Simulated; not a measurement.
# NAuCa3, PBE: a self-consistent calculation at fixed positions

Program: an electronic-structure code (development build), plane waves with its own PAW datasets. The cell matches entry 1510068 of the Crystallography Open Database, at 0.992 times its volume per atom.

## Input

Lengths are in Å, energies in eV and positions fractional. Keys for the starting density, mixing and convergence are left out.

```yaml
crystal:
  lattice:
    - [4.808404, 0.0, 0.0]
    - [0.0, 4.808404, 0.0]
    - [0.0, 0.0, 4.808404]
  atoms:
    - { symbol: "N", position: [0.5, 0.5, 0.5] }
    - { symbol: Au, position: [0.0, 0.0, 0.0] }
    - { symbol: Ca, position: [0.0, 0.5, 0.5] }
    - { symbol: Ca, position: [0.5, 0.0, 0.5] }
    - { symbol: Ca, position: [0.5, 0.5, 0.0] }
kpoints:
  mp_grid: { grid: [4, 4, 4], shift: [0.0, 0.0, 0.0] }
magnetization:
  spin_polarized: false
scf:
  occupations: { method: gaussian, width: 0.0696 }
  lower_state_search: "off"
hamiltonian:
  pseudopotentials: { kind: paw }
  xc: pbe
basis:
  ecutwfc: 420
```

## Result

- Free energy: -18987.6224 eV per cell, -3797.5245 eV per atom (its zero depends on the PAW datasets)
- Energy extrapolated to zero smearing: -18987.6180 eV per cell
- Valence electrons: 54
- k-points at the start of the run: 10
- Spin: not polarised

Electrons near each atom are the smooth valence density's integral over a sphere (radii in Å: N 1.02, Au 1.40, Ca 1.40). The spheres may overlap, only waves up to 11 Å⁻¹ are summed, and the values aren't ionic charges.

| Atom | Electrons |
|---|---|
| N 1 | 4.78 |
| Au 2 | 17.76 |
| Ca 3 | 8.55 |
| Ca 4 | 8.55 |
| Ca 5 | 8.55 |

Long-wave Fourier components of the smooth valence density, as its integral over the cell times exp(-iG·r), in electrons:

| h k l | d, Å | Re | Im |
|---|---|---|---|
| 0 0 1 | 4.808 | 3.47 | 0.00 |
| 0 1 0 | 4.808 | 3.47 | 0.00 |
| 1 0 0 | 4.808 | 3.47 | 0.00 |
| 0 1 1 | 3.400 | 10.7 | 0.00 |
| 0 1 -1 | 3.400 | 10.7 | 0.00 |
| 1 0 1 | 3.400 | 10.7 | 0.00 |
| 1 0 -1 | 3.400 | 10.7 | 0.00 |
| 1 1 0 | 3.400 | 10.7 | 0.00 |
| 1 -1 0 | 3.400 | 10.7 | 0.00 |
| 1 1 1 | 2.776 | 23.3 | 0.00 |
| 1 1 -1 | 2.776 | 23.3 | 0.00 |
| 1 -1 1 | 2.776 | 23.3 | 0.00 |
| 1 -1 -1 | 2.776 | 23.3 | 0.00 |
| 0 0 2 | 2.404 | 25.7 | 0.00 |

This state isn't known to be the ground state.
